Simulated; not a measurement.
# O2La, PBE: a self-consistent calculation at fixed positions

Program: an electronic-structure code (development build), plane waves with its own PAW datasets. The cell is a crystal's, with a point defect. It was generated, and needn't be a real material.

## Input

Lengths are in Å, energies in eV and positions fractional. Keys for the starting density, mixing and convergence are left out.

```yaml
crystal:
  lattice:
    - [-0.001605, 3.538234, -0.00754]
    - [3.566787, -0.001605, -0.02636]
    - [1.805587, 1.774892, -3.100244]
  atoms:
    - { symbol: O, position: [0.208889, 0.817154, 0.556032] }
    - { symbol: O, position: [0.833518, 0.217011, 0.465585] }
    - { symbol: La, position: [0.001541, 0.935548, 0.074115] }
kpoints:
  mp_grid: { grid: [6, 6, 6], shift: [0.5, 0.5, 0.0] }
magnetization:
  spin_polarized: false
scf:
  occupations: { method: fermi_dirac }
  lower_state_search: "off"
hamiltonian:
  pseudopotentials: { kind: paw }
  xc: pbe
basis:
  ecutwfc: 420
```

## Result

- Free energy: -7385.3624 eV per cell, -2461.7875 eV per atom (its zero depends on the PAW datasets)
- Energy extrapolated to zero smearing: -7385.3177 eV per cell
- Valence electrons: 23
- k-points at the start of the run: 108
- Spin: not polarised

Electrons near each atom are the smooth valence density's integral over a sphere (radii in Å: O 0.95, La 1.40). The spheres may overlap, only waves up to 11 Å⁻¹ are summed, and the values aren't ionic charges.

| Atom | Electrons |
|---|---|
| O 1 | 5.71 |
| O 2 | 5.72 |
| La 3 | 8.77 |

Long-wave Fourier components of the smooth valence density, as its integral over the cell times exp(-iG·r), in electrons:

| h k l | d, Å | Re | Im |
|---|---|---|---|
| 0 1 1 | 3.107 | -0.69 | 0.62 |
| 0 0 1 | 3.083 | -4.94 | -1.34 |
| 1 0 1 | 3.075 | 2.95 | -1.80 |
| 0 1 0 | 3.068 | 6.75 | 1.39 |
| 1 0 0 | 3.063 | 7.79 | -0.50 |
| 1 -1 0 | 2.513 | -3.46 | -1.01 |
| 1 1 1 | 2.511 | -4.39 | 2.12 |
| 1 1 2 | 1.960 | 5.92 | -2.55 |
| 1 -1 -1 | 1.955 | 4.57 | 0.20 |
| 1 -1 1 | 1.941 | 6.18 | -1.48 |
| 1 1 0 | 1.934 | 6.61 | -0.88 |
| 0 1 2 | 1.792 | 4.58 | -1.35 |
| 0 2 1 | 1.783 | 3.81 | -0.62 |
| 1 0 2 | 1.781 | -0.36 | -0.41 |

This state isn't known to be the ground state.
